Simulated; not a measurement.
# Ag5Ba, PBE: a self-consistent calculation at fixed positions

Program: an electronic-structure code (development build), plane waves with its own PAW datasets. The cell is strained, with displaced atoms. It was generated, and needn't be a real material.

## Input

Lengths are in Å, energies in eV and positions fractional. Keys for the starting density, mixing and convergence are left out.

```yaml
crystal:
  lattice:
    - [5.866036, -0.081501, 0.095048]
    - [-3.003601, 5.045573, -0.027572]
    - [0.077185, 0.018708, 4.599294]
  atoms:
    - { symbol: Ag, position: [0.506321, 0.001941, 0.481975] }
    - { symbol: Ag, position: [0.49162, 0.49402, 0.501334] }
    - { symbol: Ag, position: [0.018803, 0.50181, 0.49826] }
    - { symbol: Ba, position: [0.000863, 0.999854, 0.002448] }
    - { symbol: Ag, position: [0.33262, 0.673076, 0.008693] }
    - { symbol: Ag, position: [0.645973, 0.321395, 0.005804] }
kpoints:
  mp_grid: { grid: [4, 4, 4], shift: [0.0, 0.0, 0.0] }
magnetization:
  spin_polarized: false
scf:
  occupations: { method: fermi_dirac }
  lower_state_search: "off"
hamiltonian:
  pseudopotentials: { kind: paw }
  xc: pbe
basis:
  ecutwfc: 420
```

## Result

- Free energy: -43903.2525 eV per cell, -7317.2088 eV per atom (its zero depends on the PAW datasets)
- Energy extrapolated to zero smearing: -43903.2015 eV per cell
- Valence electrons: 105
- k-points at the start of the run: 36
- Spin: not polarised

Electrons near each atom are the smooth valence density's integral over a sphere (radii in Å: Ag 1.40, Ba 1.40). The spheres may overlap, only waves up to 11 Å⁻¹ are summed, and the values aren't ionic charges.

| Atom | Electrons |
|---|---|
| Ag 1 | 18.10 |
| Ag 2 | 18.07 |
| Ag 3 | 18.08 |
| Ba 4 | 7.37 |
| Ag 5 | 18.12 |
| Ag 6 | 18.09 |

Long-wave Fourier components of the smooth valence density, as the integral over the cell of the density times exp(-iG·r), in electrons:

| h k l | d, Å | Re | Im |
|---|---|---|---|
| 1 -1 0 | 5.121 | -25.9 | 1.59 |
| 0 1 0 | 5.003 | -24.4 | -0.89 |
| 1 0 0 | 4.997 | -27.9 | -3.37 |
| 0 0 1 | 4.597 | -9.65 | -3.36 |
| 1 -1 1 | 3.463 | 4.56 | -0.39 |
| 1 0 1 | 3.440 | 2.62 | 2.68 |
| 0 1 1 | 3.400 | 5.91 | -0.71 |
| 1 -1 -1 | 3.380 | 3.94 | -5.13 |
| 0 1 -1 | 3.371 | 5.45 | 1.32 |
| 1 0 -1 | 3.329 | 2.88 | -1.12 |
| 1 -2 0 | 2.935 | 15.5 | 0.08 |
| 2 -1 0 | 2.931 | 15.7 | 3.96 |
| 1 1 0 | 2.865 | 15.1 | 5.34 |
| 2 -2 0 | 2.561 | 24.1 | -3.77 |

This state isn't known to be the ground state.
